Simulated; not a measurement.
# PbSn3, HSE06 with spin-orbit coupling: a self-consistent calculation at fixed positions

Program: an electronic-structure code (development build), plane waves with its own PAW datasets. The cell is a known structure type with other elements put in, at an estimated volume. It was generated, and needn't be a real material.

## Input

Lengths are in Å, energies in eV and positions fractional. Keys for the starting density, mixing and convergence are left out.

```yaml
crystal:
  lattice:
    - [4.687572, 0.0, 0.0]
    - [0.0, 4.687572, 0.0]
    - [0.0, 0.0, 4.687572]
  atoms:
    - { symbol: Pb, position: [0.0, 0.0, 0.0] }
    - { symbol: Sn, position: [0.0, 0.5, 0.5] }
    - { symbol: Sn, position: [0.5, 0.0, 0.5] }
    - { symbol: Sn, position: [0.5, 0.5, 0.0] }
kpoints:
  mp_grid: { grid: [2, 2, 2], shift: [0, 0, 0] }
magnetization:
  noncollinear: true
  spin_orbit: true
scf:
  occupations: { method: fermi_dirac }
hamiltonian:
  pseudopotentials: { kind: paw_fr }
  xc: hse06
basis:
  ecutwfc: 420
```

## Result

The hybrid ran on the mesh above. Its free energy and density were then corrected to a 4×4×4 mesh, by adding the change that a PBE run showed between the two meshes.

- Free energy: -29999.1779 eV per cell, -7499.7945 eV per atom (its zero depends on the PAW datasets)
- Valence electrons: 56
- k-points at the start of the run: 4
- Spin: spinor wavefunctions, with every site's spin moment under 0.01 μB

Electrons near each atom are the smooth valence density's integral over a sphere (radii in Å: Pb 1.40, Sn 1.40). The spheres may overlap, only waves up to 11 Å⁻¹ are summed, and the values aren't ionic charges.

| Atom | Electrons |
|---|---|
| Pb 1 | 12.08 |
| Sn 2 | 12.16 |
| Sn 3 | 12.16 |
| Sn 4 | 12.16 |

Long-wave Fourier components of the smooth valence density, as its integral over the cell times exp(-iG·r), in electrons:

| h k l | d, Å | Re | Im |
|---|---|---|---|
| 0 0 1 | 4.688 | -0.35 | 0.00 |
| 0 1 0 | 4.688 | -0.35 | 0.00 |
| 1 0 0 | 4.688 | -0.35 | 0.00 |
| 0 1 1 | 3.315 | -0.54 | 0.00 |
| 0 1 -1 | 3.315 | -0.54 | 0.00 |
| 1 0 1 | 3.315 | -0.54 | 0.00 |
| 1 0 -1 | 3.315 | -0.54 | 0.00 |
| 1 1 0 | 3.315 | -0.54 | 0.00 |
| 1 -1 0 | 3.315 | -0.54 | 0.00 |
| 1 1 1 | 2.706 | 28.8 | 0.00 |
| 1 1 -1 | 2.706 | 28.8 | 0.00 |
| 1 -1 1 | 2.706 | 28.8 | 0.00 |
| 1 -1 -1 | 2.706 | 28.8 | 0.00 |
| 0 0 2 | 2.344 | 24.5 | 0.00 |

This state isn't known to be the ground state.
